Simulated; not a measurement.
# Fe2Li2As2, PBEsol: a self-consistent calculation at fixed positions

Program: an electronic-structure code (development build), plane waves with its own PAW datasets. The cell is a known structure type with other elements put in, at an estimated volume. It was generated, and needn't be a real material.

## Input

Lengths are in Å, energies in eV and positions fractional. Keys for the starting density, mixing and convergence are left out.

```yaml
crystal:
  lattice:
    - [3.785698, 0.0, 0.0]
    - [0.0, 3.785698, 0.0]
    - [0.0, 0.0, 6.17753]
  atoms:
    - { symbol: Fe, position: [0.0, 0.0, 0.0] }
    - { symbol: Fe, position: [0.5, 0.5, 0.0] }
    - { symbol: Li, position: [0.5, 0.0, 0.76] }
    - { symbol: Li, position: [0.0, 0.5, 0.24] }
    - { symbol: As, position: [0.5, 0.0, 0.24] }
    - { symbol: As, position: [0.0, 0.5, 0.76] }
kpoints:
  mp_grid: { grid: [5, 5, 3], shift: [0.0, 0.0, 0.5] }
magnetization:
  spin_polarized: false
scf:
  occupations: { method: fermi_dirac, width: 0.1405 }
  lower_state_search: "off"
hamiltonian:
  pseudopotentials: { kind: paw }
  xc: pbesol
basis:
  ecutwfc: 420
```

## Result

- Free energy: -18931.6287 eV per cell, -3155.2715 eV per atom (its zero depends on the PAW datasets)
- Energy extrapolated to zero smearing: -18931.4912 eV per cell
- Valence electrons: 68
- k-points at the start of the run: 12
- Spin: not polarised

Electrons near each atom are the smooth valence density's integral over a sphere (radii in Å: Fe 1.40, Li 1.40, As 1.40). The spheres may overlap, only waves up to 11 Å⁻¹ are summed, and the values aren't ionic charges.

| Atom | Electrons |
|---|---|
| Fe 1 | 16.12 |
| Fe 2 | 16.12 |
| Li 3 | 3.22 |
| Li 4 | 3.22 |
| As 5 | 14.30 |
| As 6 | 14.30 |

Long-wave Fourier components of the smooth valence density, as its integral over the cell times exp(-iG·r), in electrons:

| h k l | d, Å | Re | Im |
|---|---|---|---|
| 0 0 1 | 6.178 | 31.4 | 0.00 |
| 0 1 1 | 3.228 | 0.00 | -17.1 |
| 0 1 -1 | 3.228 | 0.00 | 17.1 |
| 1 0 1 | 3.228 | 0.00 | 17.1 |
| 1 0 -1 | 3.228 | 0.00 | -17.1 |
| 0 0 2 | 3.089 | -0.76 | 0.00 |
| 1 1 0 | 2.677 | -0.67 | 0.00 |
| 1 -1 0 | 2.677 | -0.67 | 0.00 |
| 1 1 1 | 2.456 | 18.7 | 0.00 |
| 1 1 -1 | 2.456 | 18.7 | 0.00 |
| 1 -1 1 | 2.456 | 18.7 | 0.00 |
| 1 -1 -1 | 2.456 | 18.7 | 0.00 |
| 0 1 2 | 2.393 | 0.00 | -1.61 |
| 0 1 -2 | 2.393 | 0.00 | 1.61 |

This state isn't known to be the ground state.
